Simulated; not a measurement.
# Be2B, a composed functional: a self-consistent calculation at fixed positions

Program: an electronic-structure code (development build), plane waves with its own PAW datasets. The cell matches entry 9009052 of the Crystallography Open Database, at 1.019 times its volume per atom.

## Input

Lengths are in Å, energies in eV and positions fractional. Keys for the starting density, mixing and convergence are left out.

```yaml
crystal:
  lattice:
    - [0.0, 2.350037, 2.350037]
    - [2.350037, 0.0, 2.350037]
    - [2.350037, 2.350037, 0.0]
  atoms:
    - { symbol: Be, position: [0.25, 0.25, 0.25] }
    - { symbol: Be, position: [0.75, 0.75, 0.75] }
    - { symbol: B, position: [0.0, 0.0, 0.0] }
kpoints:
  mp_grid: { grid: [7, 7, 7], shift: [0.0, 0.0, 0.0] }
magnetization:
  spin_polarized: false
scf:
  occupations: { method: tetrahedron }
  lower_state_search: "off"
hamiltonian:
  pseudopotentials: { kind: paw }
  xc: { exchange: { rpw86: 0.36, rpbe: 0.64 }, correlation: pbe }
basis:
  ecutwfc: 420
```

## Result

- Free energy: -345.4845 eV per cell, -115.1615 eV per atom (its zero depends on the PAW datasets)
- Valence electrons: 7
- k-points at the start of the run: 20
- Spin: not polarised

Electrons near each atom are the smooth valence density's integral over a sphere (radii in Å: Be 1.31, B 1.15). The spheres may overlap, only waves up to 11 Å⁻¹ are summed, and the values aren't ionic charges.

| Atom | Electrons |
|---|---|
| Be 1 | 2.36 |
| Be 2 | 2.36 |
| B 3 | 2.98 |

Long-wave Fourier components of the smooth valence density, as its integral over the cell times exp(-iG·r), in electrons:

| h k l | d, Å | Re | Im |
|---|---|---|---|
| 0 0 1 | 2.714 | 1.20 | 0.00 |
| 0 1 0 | 2.714 | 1.20 | 0.00 |
| 1 0 0 | 2.714 | 1.20 | 0.00 |
| 1 1 1 | 2.714 | 1.20 | 0.00 |
| 0 1 1 | 2.350 | 0.39 | 0.00 |
| 1 0 1 | 2.350 | 0.39 | 0.00 |
| 1 1 0 | 2.350 | 0.39 | 0.00 |
| 0 1 -1 | 1.662 | 0.05 | 0.00 |
| 1 0 -1 | 1.662 | 0.05 | 0.00 |
| 1 1 2 | 1.662 | 0.05 | 0.00 |
| 1 -1 0 | 1.662 | 0.05 | 0.00 |
| 1 2 1 | 1.662 | 0.05 | 0.00 |
| 2 1 1 | 1.662 | 0.05 | 0.00 |
| 0 1 2 | 1.417 | -0.04 | 0.00 |

This state isn't known to be the ground state.
